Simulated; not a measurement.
# Cu4I3, a composed functional: a self-consistent calculation at fixed positions

Program: an electronic-structure code (development build), plane waves with its own PAW datasets. The cell is a crystal's, with a point defect. It was generated, and needn't be a real material.

## Input

Lengths are in Å, energies in eV and positions fractional. Keys for the starting density, mixing and convergence are left out.

```yaml
crystal:
  lattice:
    - [3.835551, 0.013554, -3.97762]
    - [-0.079721, 8.17589, -0.106828]
    - [3.949304, -0.093274, 4.091372]
  atoms:
    - { symbol: Cu, position: [0.957053, 0.988892, 0.992781] }
    - { symbol: Cu, position: [0.021658, 0.509661, 0.936567] }
    - { symbol: Cu, position: [0.4884, 0.001626, 0.500142] }
    - { symbol: Cu, position: [0.518601, 0.517992, 0.451168] }
    - { symbol: I, position: [0.975844, 0.801119, 0.566719] }
    - { symbol: I, position: [0.570329, 0.210352, 0.97363] }
    - { symbol: I, position: [0.545226, 0.72719, 0.051704] }
kpoints:
  mp_grid: { grid: [3, 3, 3], shift: [0.5, 0.5, 0.5] }
magnetization:
  spin_polarized: false
scf:
  occupations: { method: fermi_dirac }
  lower_state_search: "off"
hamiltonian:
  pseudopotentials: { kind: paw }
  xc: { exchange: r2scan, correlation: pbe }
basis:
  ecutwfc: 500
```

## Result

- Free energy: -49098.1889 eV per cell, -7014.0270 eV per atom (its zero depends on the PAW datasets)
- Energy extrapolated to zero smearing: -49098.1397 eV per cell
- Valence electrons: 127
- k-points at the start of the run: 14
- Spin: not polarised

Electrons near each atom are the smooth valence density's integral over a sphere (radii in Å: Cu 1.40, I 1.40). The spheres may overlap, only waves up to 11 Å⁻¹ are summed, and the values aren't ionic charges.

| Atom | Electrons |
|---|---|
| Cu 1 | 17.95 |
| Cu 2 | 17.83 |
| Cu 3 | 17.82 |
| Cu 4 | 17.86 |
| I 5 | 15.03 |
| I 6 | 15.01 |
| I 7 | 15.02 |

Long-wave Fourier components of the smooth valence density, as its integral over the cell times exp(-iG·r), in electrons:

| h k l | d, Å | Re | Im |
|---|---|---|---|
| 0 1 0 | 8.173 | 6.67 | 19.5 |
| 0 0 1 | 5.681 | 14.2 | 5.99 |
| 1 0 0 | 5.522 | -13.2 | 15.4 |
| 0 1 -1 | 4.737 | -3.41 | -13.7 |
| 0 1 1 | 4.595 | -0.69 | -9.08 |
| 1 1 0 | 4.584 | 1.93 | 17.0 |
| 1 -1 0 | 4.567 | 2.85 | -6.78 |
| 0 2 0 | 4.086 | 31.0 | -5.73 |
| 1 0 -1 | 4.032 | 27.3 | -10.2 |
| 1 0 1 | 3.891 | 28.8 | 27.0 |
| 1 1 -1 | 3.654 | 13.4 | 10.5 |
| 1 -1 -1 | 3.579 | -14.4 | 26.8 |
| 1 -1 1 | 3.540 | 2.50 | 5.35 |
| 1 1 1 | 3.487 | -11.9 | -5.71 |

This state isn't known to be the ground state.
